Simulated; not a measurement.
# F12Cr4K4, PBE: a self-consistent calculation at fixed positions

Program: an electronic-structure code (development build), plane waves with its own PAW datasets. The cell is a slab in vacuum. It was generated, and needn't be a real material.

## Input

Lengths are in Å, energies in eV and positions fractional. Keys for the starting density, mixing and convergence are left out.

```yaml
crystal:
  lattice:
    - [5.841471, 0.0, 0.0]
    - [-0.513151, 5.871216, 0.0]
    - [0.0, 0.0, 21.627842]
  atoms:
    - { symbol: F, position: [0.335423, 0.883944, 0.1628] }
    - { symbol: F, position: [0.802373, 0.381815, 0.356608] }
    - { symbol: F, position: [0.839955, 0.369779, 0.15605] }
    - { symbol: F, position: [0.267038, 0.867901, 0.366637] }
    - { symbol: Cr, position: [0.077245, 0.624834, 0.158992] }
    - { symbol: Cr, position: [0.556899, 0.148044, 0.355702] }
    - { symbol: Cr, position: [0.593295, 0.129963, 0.147536] }
    - { symbol: Cr, position: [0.00202, 0.651051, 0.364679] }
    - { symbol: K, position: [0.117451, 0.115323, 0.050437] }
    - { symbol: K, position: [0.58378, 0.626523, 0.254531] }
    - { symbol: K, position: [0.599637, 0.600739, 0.059123] }
    - { symbol: K, position: [0.050178, 0.129828, 0.25592] }
    - { symbol: F, position: [0.61983, 0.137104, 0.054686] }
    - { symbol: F, position: [0.058688, 0.621228, 0.248467] }
    - { symbol: F, position: [0.786418, 0.871475, 0.159473] }
    - { symbol: F, position: [0.250139, 0.404781, 0.362222] }
    - { symbol: F, position: [0.113723, 0.628243, 0.063198] }
    - { symbol: F, position: [0.558158, 0.132838, 0.261571] }
    - { symbol: F, position: [0.339726, 0.348828, 0.157617] }
    - { symbol: F, position: [0.795764, 0.865414, 0.364022] }
kpoints:
  mp_grid: { grid: [3, 3, 1], shift: [0.0, 0.5, 0.0] }
magnetization:
  spin_polarized: false
scf:
  occupations: { method: fermi_dirac }
  lower_state_search: "off"
hamiltonian:
  pseudopotentials: { kind: paw }
  xc: pbe
basis:
  ecutwfc: 420
```

## Result

- Free energy: -29367.0747 eV per cell, -1468.3537 eV per atom (its zero depends on the PAW datasets)
- Energy extrapolated to zero smearing: -29366.5068 eV per cell
- Valence electrons: 176
- k-points at the start of the run: 5
- Spin: not polarised

Electrons near each atom are the smooth valence density's integral over a sphere (radii in Å: F 0.96, Cr 1.40, K 1.40). The spheres may overlap, only waves up to 11 Å⁻¹ are summed, and the values aren't ionic charges.

| Atom | Electrons |
|---|---|
| F 1 | 6.71 |
| F 2 | 6.75 |
| F 3 | 6.74 |
| F 4 | 6.68 |
| Cr 5 | 13.44 |
| Cr 6 | 13.11 |
| Cr 7 | 13.59 |
| Cr 8 | 13.76 |
| K 9 | 7.79 |
| K 10 | 7.82 |
| K 11 | 7.81 |
| K 12 | 7.81 |
| F 13 | 6.68 |
| F 14 | 6.70 |
| F 15 | 6.70 |
| F 16 | 6.65 |
| F 17 | 6.67 |
| F 18 | 6.68 |
| F 19 | 6.68 |
| F 20 | 6.72 |

Long-wave Fourier components of the smooth valence density, as its integral over the cell times exp(-iG·r), in electrons:

| h k l | d, Å | Re | Im |
|---|---|---|---|
| 0 0 1 | 21.628 | 23.7 | -131 |
| 0 0 2 | 10.814 | -37.5 | -14.8 |
| 0 0 3 | 7.209 | 10.7 | -33.4 |
| 0 1 0 | 5.871 | -1.70 | -0.67 |
| 1 0 0 | 5.819 | 3.14 | 6.08 |
| 0 1 1 | 5.666 | 0.81 | -2.04 |
| 0 1 -1 | 5.666 | 0.82 | -5.45 |
| 1 0 1 | 5.619 | 1.02 | -3.36 |
| 1 0 -1 | 5.619 | -9.42 | 1.64 |
| 0 0 4 | 5.407 | -51.2 | -12.3 |
| 0 1 2 | 5.160 | -1.64 | -0.70 |
| 0 1 -2 | 5.160 | 3.70 | -0.17 |
| 1 0 2 | 5.124 | -2.61 | 2.44 |
| 1 0 -2 | 5.124 | 0.67 | -7.82 |

This state isn't known to be the ground state.
